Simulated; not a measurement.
# Ni4Si2O8, PBE +U: a self-consistent calculation at fixed positions

Program: an electronic-structure code (development build), plane waves with its own PAW datasets. The cell matches entry 9005832 of the Crystallography Open Database, at 0.982 times its volume per atom.

## Input

Lengths are in Å, energies in eV and positions fractional. Keys for the starting density, mixing and convergence are left out.

```yaml
crystal:
  lattice:
    - [0.0, 3.99295411, 3.99295411]
    - [3.99295411, 0.0, 3.99295411]
    - [3.99295411, 3.99295411, 0.0]
  atoms:
    - { symbol: Ni, position: [0.625, 0.625, 0.625] }
    - { symbol: Ni, position: [0.125, 0.625, 0.625] }
    - { symbol: Ni, position: [0.625, 0.625, 0.125] }
    - { symbol: Ni, position: [0.625, 0.125, 0.625] }
    - { symbol: Si, position: [0.0, 0.0, 0.0] }
    - { symbol: Si, position: [0.25, 0.25, 0.25] }
    - { symbol: O, position: [0.3686, 0.3686, 0.3686] }
    - { symbol: O, position: [0.3558, 0.8814, 0.8814] }
    - { symbol: O, position: [0.3686, 0.3686, 0.8942] }
    - { symbol: O, position: [0.8814, 0.3558, 0.8814] }
    - { symbol: O, position: [0.8942, 0.3686, 0.3686] }
    - { symbol: O, position: [0.8814, 0.8814, 0.8814] }
    - { symbol: O, position: [0.3686, 0.8942, 0.3686] }
    - { symbol: O, position: [0.8814, 0.8814, 0.3558] }
kpoints:
  mp_grid: { grid: [4, 4, 4], shift: [0.0, 0.0, 0.0] }
magnetization:
  spin_polarized: true
scf:
  occupations: { method: fermi_dirac }
hamiltonian:
  pseudopotentials: { kind: paw }
  xc: pbe
  hubbard: { projectors: atomic, sites: [{ species: Ni, l: d, u_eff: 5.09 }] }
basis:
  ecutwfc: 420
```

## Result

- Free energy: -29166.6986 eV per cell, -2083.3356 eV per atom (its zero depends on the PAW datasets)
- Energy extrapolated to zero smearing: -29166.6986 eV per cell
- Valence electrons: 128
- k-points at the start of the run: 36 (the crystal's symmetry wasn't imposed)
- Spin: collinear
- Total spin moment of the cell: about 8.0 μB

Electrons near each atom are the smooth valence density's integral over a sphere (radii in Å: Ni 1.38, Si 1.40, O 0.95). The spheres may overlap, only waves up to 11 Å⁻¹ are summed, and the values aren't ionic charges. The spin moments are the program's own, from other spheres that don't overlap.

| Atom | Electrons | Spin moment, μB |
|---|---|---|
| Ni 1 | 17.78 | 1.66 |
| Ni 2 | 17.78 | 1.66 |
| Ni 3 | 17.78 | 1.66 |
| Ni 4 | 17.78 | 1.66 |
| Si 5 | 6.99 | 0.01 |
| Si 6 | 6.99 | 0.01 |
| O 7 | 5.89 | 0.11 |
| O 8 | 5.89 | 0.11 |
| O 9 | 5.89 | 0.11 |
| O 10 | 5.89 | 0.11 |
| O 11 | 5.89 | 0.11 |
| O 12 | 5.89 | 0.11 |
| O 13 | 5.89 | 0.11 |
| O 14 | 5.89 | 0.11 |

Long-wave Fourier components of the smooth valence density, as its integral over the cell times exp(-iG·r), in electrons:

| h k l | d, Å | Re | Im |
|---|---|---|---|
| 0 1 0 | 4.611 | -18.1 | 18.1 |
| 1 0 0 | 4.611 | -18.1 | 18.1 |
| 1 1 1 | 4.611 | -18.1 | -18.1 |
| 0 0 1 | 4.611 | -18.1 | 18.1 |
| 1 -1 0 | 2.823 | 1.67 | 0.00 |
| 0 1 -1 | 2.823 | 1.68 | 0.00 |
| 1 0 -1 | 2.823 | 1.67 | 0.00 |
| 1 2 1 | 2.823 | 1.67 | 0.00 |
| 2 1 1 | 2.823 | 1.67 | 0.00 |
| 1 1 2 | 2.823 | 1.67 | 0.00 |
| 0 2 1 | 2.408 | 17.8 | 17.8 |
| 1 2 0 | 2.408 | 17.8 | 17.8 |
| 1 -1 1 | 2.408 | 17.8 | -17.8 |
| 1 -1 -1 | 2.408 | 17.8 | 17.8 |

This state isn't known to be the ground state.
